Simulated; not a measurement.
# K2Se4Nb2, LDA with spin-orbit coupling: a self-consistent calculation at fixed positions

Program: an electronic-structure code (development build), plane waves with its own PAW datasets. The cell is strained, with displaced atoms. It was generated, and needn't be a real material.

## Input

Lengths are in Å, energies in eV and positions fractional. Keys for the starting density, mixing and convergence are left out.

```yaml
crystal:
  lattice:
    - [3.521921, 0.009319, 0.034712]
    - [-1.75289, 2.950235, 0.03948]
    - [0.16997, 0.321356, 17.027473]
  atoms:
    - { symbol: K, position: [0.987347, 0.026093, 0.001248] }
    - { symbol: K, position: [0.964858, 0.013064, 0.497985] }
    - { symbol: Se, position: [0.34954, 0.69038, 0.150818] }
    - { symbol: Se, position: [0.664475, 0.32632, 0.649718] }
    - { symbol: Se, position: [0.34758, 0.672533, 0.343342] }
    - { symbol: Se, position: [0.649206, 0.365399, 0.845961] }
    - { symbol: Nb, position: [0.016654, 0.022749, 0.245053], spin: 1, spin_axis: [0.00998, 0.01887, 0.99977] }
    - { symbol: Nb, position: [0.99418, 0.004698, 0.749303], spin: 1, spin_axis: [0.00998, 0.01887, 0.99977] }
kpoints:
  mp_grid: { grid: [6, 6, 1], shift: [0.0, 0.0, 0.5] }
magnetization:
  noncollinear: true
  spin_orbit: true
scf:
  occupations: { method: fermi_dirac, width: 0.0194 }
hamiltonian:
  pseudopotentials: { kind: paw_fr }
  xc: lda
basis:
  ecutwfc: 420
```

## Result

- Free energy: -33421.5831 eV per cell, -4177.6979 eV per atom (its zero depends on the PAW datasets)
- Energy extrapolated to zero smearing: -33421.5831 eV per cell
- Valence electrons: 108
- k-points at the start of the run: 36
- Spin: spinor wavefunctions, with every site's spin moment under 0.01 μB

Electrons near each atom are the smooth valence density's integral over a sphere (radii in Å: K 1.40, Se 1.40, Nb 1.40). The spheres may overlap, only waves up to 11 Å⁻¹ are summed, and the values aren't ionic charges.

| Atom | Electrons |
|---|---|
| K 1 | 7.89 |
| K 2 | 7.89 |
| Se 3 | 15.28 |
| Se 4 | 15.19 |
| Se 5 | 15.20 |
| Se 6 | 15.23 |
| Nb 7 | 11.50 |
| Nb 8 | 11.44 |

Long-wave Fourier components of the smooth valence density, as its integral over the cell times exp(-iG·r), in electrons:

| h k l | d, Å | Re | Im |
|---|---|---|---|
| 0 0 1 | 17.016 | 0.47 | -0.38 |
| 0 0 2 | 8.508 | -28.3 | -1.43 |
| 0 0 3 | 5.672 | -0.77 | 0.48 |
| 0 0 4 | 4.254 | -9.10 | -1.14 |
| 0 0 5 | 3.403 | 0.50 | -0.64 |
| 1 0 0 | 3.031 | -1.18 | 1.45 |
| 1 -1 0 | 3.018 | 4.42 | 2.42 |
| 1 0 1 | 3.003 | -30.7 | -0.98 |
| 1 -1 -1 | 2.973 | -29.8 | -3.13 |
| 1 -1 1 | 2.971 | 33.1 | 1.38 |
| 1 0 -1 | 2.966 | 29.8 | -1.99 |
| 0 1 0 | 2.953 | 1.93 | -0.42 |
| 0 1 1 | 2.929 | 29.0 | -1.32 |
| 0 1 -1 | 2.891 | -29.8 | 3.71 |

This state isn't known to be the ground state.
